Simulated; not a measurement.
# Sn2O8Te6, LDA: a self-consistent calculation at fixed positions

Program: an electronic-structure code (development build), plane waves with its own PAW datasets. The cell is a known structure type with other elements put in, then strained and with its atoms displaced. It was generated, and needn't be a real material.

## Input

Lengths are in Å, energies in eV and positions fractional. Keys for the starting density, mixing and convergence are left out.

```yaml
crystal:
  lattice:
    - [0.032477, 7.429329, -0.034052]
    - [7.485585, 0.032477, 0.031783]
    - [3.735557, 3.756053, -5.507988]
  atoms:
    - { symbol: Sn, position: [0.002577, 0.999136, 0.009889] }
    - { symbol: Sn, position: [0.496046, 0.501187, 0.005907] }
    - { symbol: O, position: [0.793588, 0.279091, 0.722927] }
    - { symbol: O, position: [0.288234, 0.47792, 0.733626] }
    - { symbol: O, position: [0.483328, 0.985305, 0.724125] }
    - { symbol: O, position: [0.982985, 0.7811, 0.734955] }
    - { symbol: O, position: [0.719051, 0.500151, 0.27879] }
    - { symbol: O, position: [0.211423, 0.712158, 0.278347] }
    - { symbol: O, position: [0.018373, 0.237159, 0.261004] }
    - { symbol: O, position: [0.523222, 0.020659, 0.267604] }
    - { symbol: Te, position: [0.826065, 0.34216, 0.004803] }
    - { symbol: Te, position: [0.3397, 0.161966, 0.004496] }
    - { symbol: Te, position: [0.162937, 0.672489, 0.983188] }
    - { symbol: Te, position: [0.672962, 0.823049, 0.006813] }
    - { symbol: Te, position: [0.236744, 0.247694, 0.501063] }
    - { symbol: Te, position: [0.736231, 0.738702, 0.510119] }
kpoints:
  mp_grid: { grid: [3, 3, 3], shift: [0.0, 0.5, 0.0] }
magnetization:
  spin_polarized: false
scf:
  occupations: { method: gaussian, width: 0.0284 }
  lower_state_search: "off"
hamiltonian:
  pseudopotentials: { kind: paw }
  xc: lda
basis:
  ecutwfc: 420
```

## Result

- Free energy: -57136.4659 eV per cell, -3571.0291 eV per atom (its zero depends on the PAW datasets)
- Energy extrapolated to zero smearing: -57136.4640 eV per cell
- Valence electrons: 172
- k-points at the start of the run: 14
- Spin: not polarised

Electrons near each atom are the smooth valence density's integral over a sphere (radii in Å: Sn 1.40, O 0.95, Te 1.40). The spheres may overlap, only waves up to 11 Å⁻¹ are summed, and the values aren't ionic charges.

| Atom | Electrons |
|---|---|
| Sn 1 | 12.42 |
| Sn 2 | 12.49 |
| O 3 | 5.28 |
| O 4 | 5.31 |
| O 5 | 5.30 |
| O 6 | 5.33 |
| O 7 | 5.30 |
| O 8 | 5.28 |
| O 9 | 5.30 |
| O 10 | 5.32 |
| Te 11 | 13.82 |
| Te 12 | 13.79 |
| Te 13 | 13.79 |
| Te 14 | 13.83 |
| Te 15 | 13.81 |
| Te 16 | 13.85 |

Long-wave Fourier components of the smooth valence density, as its integral over the cell times exp(-iG·r), in electrons:

| h k l | d, Å | Re | Im |
|---|---|---|---|
| 0 1 0 | 6.215 | -2.23 | 0.24 |
| 1 0 1 | 6.185 | 1.43 | 0.74 |
| 0 1 1 | 6.166 | -2.40 | 0.96 |
| 1 0 0 | 6.133 | 0.14 | 0.71 |
| 0 0 1 | 5.506 | 42.8 | -0.15 |
| 1 1 1 | 5.296 | 19.2 | 2.79 |
| 1 -1 0 | 5.250 | 19.7 | -1.65 |
| 1 -1 1 | 3.824 | -10.7 | -3.12 |
| 1 1 2 | 3.818 | -14.7 | -1.18 |
| 1 1 0 | 3.816 | -12.4 | -2.48 |
| 1 -1 -1 | 3.776 | -10.6 | -3.14 |
| 0 2 1 | 3.743 | 9.70 | -0.15 |
| 2 0 1 | 3.714 | 6.86 | 2.71 |
| 0 1 -1 | 3.307 | 2.55 | 1.15 |

This state isn't known to be the ground state.
